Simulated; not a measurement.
# Sb2I6, PBE: a self-consistent calculation at fixed positions

Program: an electronic-structure code (development build), plane waves with its own PAW datasets. The cell matches entry 8104286 of the Crystallography Open Database, at 0.979 times its volume per atom.

## Input

Lengths are in Å, energies in eV and positions fractional. Keys for the starting density, mixing and convergence are left out.

```yaml
crystal:
  lattice:
    - [3.713252, 6.43154, 0.0]
    - [-3.713252, 6.43154, 0.0]
    - [0.0, -4.287694, 6.916844]
  atoms:
    - { symbol: Sb, position: [0.182, 0.182, 0.546] }
    - { symbol: Sb, position: [0.818, 0.818, 0.454] }
    - { symbol: I, position: [0.422, 0.0785, 0.2415] }
    - { symbol: I, position: [0.741, 0.422, 0.2415] }
    - { symbol: I, position: [0.0785, 0.741, 0.2415] }
    - { symbol: I, position: [0.578, 0.9215, 0.7585] }
    - { symbol: I, position: [0.259, 0.578, 0.7585] }
    - { symbol: I, position: [0.9215, 0.259, 0.7585] }
kpoints:
  mp_grid: { grid: [3, 3, 3], shift: [0.0, 0.0, 0.0] }
magnetization:
  spin_polarized: false
scf:
  occupations: { method: fermi_dirac }
  lower_state_search: "off"
hamiltonian:
  pseudopotentials: { kind: paw }
  xc: pbe
basis:
  ecutwfc: 420
```

## Result

- Free energy: -58049.0438 eV per cell, -7256.1305 eV per atom (its zero depends on the PAW datasets)
- Energy extrapolated to zero smearing: -58049.0438 eV per cell
- Valence electrons: 132
- k-points at the start of the run: 6
- Spin: not polarised

Electrons near each atom are the smooth valence density's integral over a sphere (radii in Å: Sb 1.40, I 1.40). The spheres may overlap, only waves up to 11 Å⁻¹ are summed, and the values aren't ionic charges.

| Atom | Electrons |
|---|---|
| Sb 1 | 12.88 |
| Sb 2 | 12.88 |
| I 3 | 15.06 |
| I 4 | 15.06 |
| I 5 | 15.06 |
| I 6 | 15.06 |
| I 7 | 15.06 |
| I 8 | 15.06 |

Long-wave Fourier components of the smooth valence density, as its integral over the cell times exp(-iG·r), in electrons:

| h k l | d, Å | Re | Im |
|---|---|---|---|
| 0 0 1 | 6.917 | -20.4 | 0.00 |
| 0 1 0 | 6.143 | 8.79 | 0.00 |
| 1 0 0 | 6.143 | 8.79 | 0.00 |
| 1 1 -1 | 6.143 | 8.79 | 0.00 |
| 0 1 -1 | 5.466 | -17.6 | 0.00 |
| 1 0 -1 | 5.466 | -17.6 | 0.00 |
| 1 1 0 | 5.466 | -17.6 | 0.00 |
| 0 1 1 | 4.038 | -1.60 | 0.00 |
| 1 0 1 | 4.038 | -1.60 | 0.00 |
| 1 1 -2 | 4.038 | -1.60 | 0.00 |
| 1 2 -1 | 3.713 | -15.0 | 0.00 |
| 1 -1 0 | 3.713 | -15.0 | 0.00 |
| 2 1 -1 | 3.713 | -15.0 | 0.00 |
| 0 1 -2 | 3.487 | 17.6 | 0.00 |

This state isn't known to be the ground state.
